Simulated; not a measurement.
# CO2Cl2, r2SCAN: a self-consistent calculation at fixed positions

Program: an electronic-structure code (development build), plane waves with its own PAW datasets. The cell is a crystal's, with a point defect. It was generated, and needn't be a real material.

## Input

Lengths are in Å, energies in eV and positions fractional. Keys for the starting density, mixing and convergence are left out.

```yaml
crystal:
  lattice:
    - [3.562856, 0.005536, -0.022179]
    - [0.005536, 3.507984, 0.01653]
    - [-0.037436, 0.027902, 5.98722]
  atoms:
    - { symbol: C, position: [0.482321, 0.072311, 0.811059] }
    - { symbol: O, position: [0.969343, 0.026618, 0.00965] }
    - { symbol: O, position: [0.518627, 0.511078, 0.002603] }
    - { symbol: Cl, position: [0.996784, 0.50795, 0.643939] }
    - { symbol: Cl, position: [0.433566, 0.028, 0.355153] }
kpoints:
  mp_grid: { grid: [5, 5, 3], shift: [0.0, 0.5, 0.0] }
magnetization:
  spin_polarized: false
scf:
  occupations: { method: methfessel_paxton, width: 0.0659 }
  lower_state_search: "off"
hamiltonian:
  pseudopotentials: { kind: paw }
  xc: r2scan
basis:
  ecutwfc: 500
```

## Result

- Free energy: -3539.7955 eV per cell, -707.9591 eV per atom (its zero depends on the PAW datasets)
- Energy extrapolated to zero smearing: -3539.7955 eV per cell
- Valence electrons: 30
- k-points at the start of the run: 38
- Spin: not polarised

Electrons near each atom are the smooth valence density's integral over a sphere (radii in Å: C 1.06, O 0.95, Cl 1.28). The spheres may overlap, only waves up to 11 Å⁻¹ are summed, and the values aren't ionic charges.

| Atom | Electrons |
|---|---|
| C 1 | 2.87 |
| O 2 | 5.17 |
| O 3 | 5.20 |
| Cl 4 | 5.95 |
| Cl 5 | 5.86 |

Long-wave Fourier components of the smooth valence density, as its integral over the cell times exp(-iG·r), in electrons:

| h k l | d, Å | Re | Im |
|---|---|---|---|
| 0 0 1 | 5.987 | 5.08 | 2.56 |
| 1 0 0 | 3.563 | -2.00 | -0.41 |
| 0 1 0 | 3.508 | 1.95 | -1.96 |
| 1 0 -1 | 3.079 | -0.09 | -1.11 |
| 1 0 1 | 3.045 | -1.81 | 5.18 |
| 0 1 1 | 3.039 | 0.78 | -4.28 |
| 0 1 -1 | 3.014 | 0.45 | 3.35 |
| 0 0 2 | 2.993 | 5.35 | 0.66 |
| 1 1 0 | 2.504 | 1.02 | -0.61 |
| 1 -1 0 | 2.496 | 1.37 | -1.21 |
| 1 -1 -1 | 2.316 | 8.65 | 3.21 |
| 1 1 -1 | 2.312 | 9.64 | 1.39 |
| 1 1 1 | 2.308 | 7.93 | -1.62 |
| 1 0 -2 | 2.306 | -0.19 | 6.43 |

This state isn't known to be the ground state.
